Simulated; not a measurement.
# CsCd4As3, r2SCAN: a self-consistent calculation at fixed positions

Program: an electronic-structure code (development build), plane waves with its own PAW datasets. The cell is a slab in vacuum. It was generated, and needn't be a real material.

## Input

Lengths are in Å, energies in eV and positions fractional. Keys for the starting density, mixing and convergence are left out.

```yaml
crystal:
  lattice:
    - [11.041774, 0.0, 0.0]
    - [-0.018156, -4.566864, 0.0]
    - [0.0, 0.0, 19.79776417]
  atoms:
    - { symbol: Cs, position: [0.524684, 0.965291, 0.45188632] }
    - { symbol: Cd, position: [0.158561, 0.402846, 0.4519281] }
    - { symbol: Cd, position: [0.151269, 0.997562, 0.55704425] }
    - { symbol: Cd, position: [0.821098, 0.566432, 0.42934141] }
    - { symbol: Cd, position: [0.819079, 0.99112, 0.56118661] }
    - { symbol: As, position: [0.303034, 0.516123, 0.55241359] }
    - { symbol: As, position: [0.726144, 0.54263, 0.57065859] }
    - { symbol: As, position: [0.007042, 0.955099, 0.44946654] }
kpoints:
  mp_grid: { grid: [2, 4, 1], shift: [0.0, 0.0, 0.0] }
magnetization:
  spin_polarized: false
scf:
  occupations: { method: fermi_dirac }
  lower_state_search: "off"
hamiltonian:
  pseudopotentials: { kind: paw }
  xc: r2scan
efield:
  axis: 3
  dipole_correction: true
  amplitude: -0.157
basis:
  ecutwfc: 500
```

## Result

- Free energy: -53350.3845 eV per cell, -6668.7981 eV per atom (its zero depends on the PAW datasets)
- Energy extrapolated to zero smearing: -53350.3265 eV per cell
- Valence electrons: 134
- k-points at the start of the run: 6
- Spin: not polarised

Electrons near each atom are the smooth valence density's integral over a sphere (radii in Å: Cs 1.40, Cd 1.40, As 1.40). The spheres may overlap, only waves up to 11 Å⁻¹ are summed, and the values aren't ionic charges.

| Atom | Electrons |
|---|---|
| Cs 1 | 6.67 |
| Cd 2 | 18.74 |
| Cd 3 | 18.66 |
| Cd 4 | 18.59 |
| Cd 5 | 18.82 |
| As 6 | 13.87 |
| As 7 | 14.06 |
| As 8 | 13.98 |

Long-wave Fourier components of the smooth valence density, as its integral over the cell times exp(-iG·r), in electrons:

| h k l | d, Å | Re | Im |
|---|---|---|---|
| 0 0 1 | 19.798 | -123 | 4.09 |
| 1 0 0 | 11.042 | 37.8 | 4.25 |
| 0 0 2 | 9.899 | 94.7 | -7.28 |
| 1 0 1 | 9.643 | -35.0 | -6.85 |
| 1 0 -1 | 9.643 | -35.1 | 2.28 |
| 1 0 2 | 7.371 | 27.4 | 5.47 |
| 1 0 -2 | 7.371 | 27.4 | -11.2 |
| 0 0 3 | 6.599 | -54.6 | 8.87 |
| 1 0 3 | 5.665 | -16.7 | -1.46 |
| 1 0 -3 | 5.665 | -16.3 | 19.9 |
| 2 0 0 | 5.521 | -39.1 | -4.28 |
| 2 0 1 | 5.318 | 35.4 | -9.18 |
| 2 0 -1 | 5.318 | 35.4 | 18.5 |
| 0 0 4 | 4.949 | 12.1 | -8.59 |

This state isn't known to be the ground state.
